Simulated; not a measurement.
# Re2O4, PBE +U with spin-orbit coupling: a self-consistent calculation at fixed positions

Program: an electronic-structure code (development build), plane waves with its own PAW datasets. The cell is a known structure type with other elements put in, at an estimated volume. It was generated, and needn't be a real material.

## Input

Lengths are in Å, energies in eV and positions fractional. Keys for the starting density, mixing and convergence are left out.

```yaml
crystal:
  lattice:
    - [4.62583953, 0.0, 0.0]
    - [0.0, 4.62583953, 0.0]
    - [0.0, 0.0, 3.04080337]
  atoms:
    - { symbol: Re, position: [0.0, 0.0, 0.0] }
    - { symbol: Re, position: [0.5, 0.5, 0.5] }
    - { symbol: O, position: [0.304, 0.304, 0.0] }
    - { symbol: O, position: [0.696, 0.696, 0.0] }
    - { symbol: O, position: [0.804, 0.196, 0.5] }
    - { symbol: O, position: [0.196, 0.804, 0.5] }
kpoints:
  mp_grid: { grid: [4, 4, 6], shift: [0.5, 0.5, 0.5] }
magnetization:
  noncollinear: true
  spin_orbit: true
scf:
  occupations: { method: fermi_dirac }
hamiltonian:
  pseudopotentials: { kind: paw_fr }
  xc: pbe
  hubbard:
    projectors: all-electron-ortho-atomic
    sites: [{ species: Re, l: d, u_eff: 1.8 }]
    double_counting: amf
basis:
  ecutwfc: 420
```

## Result

- Free energy: -24057.5380 eV per cell, -4009.5897 eV per atom (its zero depends on the PAW datasets)
- Energy extrapolated to zero smearing: -24057.4610 eV per cell
- Valence electrons: 54
- k-points at the start of the run: 9
- Spin: spinor wavefunctions, with every site's spin moment under 0.01 μB

Electrons near each atom are the smooth valence density's integral over a sphere (radii in Å: Re 1.40, O 0.95). The spheres may overlap, only waves up to 11 Å⁻¹ are summed, and the values aren't ionic charges.

| Atom | Electrons |
|---|---|
| Re 1 | 14.30 |
| Re 2 | 14.30 |
| O 3 | 5.84 |
| O 4 | 5.84 |
| O 5 | 5.84 |
| O 6 | 5.84 |

Eigenvalues of the Hubbard occupation matrices (spin and orbital together):

- Re 1 5d: 0.34 0.34 0.35 0.35 0.37 0.37 0.72 0.72 0.80 0.80
- Re 2 5d: 0.34 0.34 0.35 0.35 0.37 0.37 0.72 0.72 0.80 0.80

Long-wave Fourier components of the smooth valence density, as its integral over the cell times exp(-iG·r), in electrons:

| h k l | d, Å | Re | Im |
|---|---|---|---|
| 1 1 0 | 3.271 | 19.6 | 0.00 |
| 1 -1 0 | 3.271 | 19.6 | 0.00 |
| 0 1 1 | 2.541 | 8.23 | 0.00 |
| 0 1 -1 | 2.541 | 8.23 | 0.00 |
| 1 0 1 | 2.541 | 8.23 | 0.00 |
| 1 0 -1 | 2.541 | 8.23 | 0.00 |
| 0 2 0 | 2.313 | 0.63 | 0.00 |
| 2 0 0 | 2.313 | 0.63 | 0.00 |
| 1 1 1 | 2.227 | -12.2 | 0.00 |
| 1 1 -1 | 2.227 | -12.2 | 0.00 |
| 1 -1 1 | 2.227 | 12.2 | 0.00 |
| 1 -1 -1 | 2.227 | 12.2 | 0.00 |
| 1 2 0 | 2.069 | 7.53 | 0.00 |
| 1 -2 0 | 2.069 | -7.53 | 0.00 |

A later search on this cell and these settings reached a state 33 meV per atom lower, so the state above isn't the ground state.
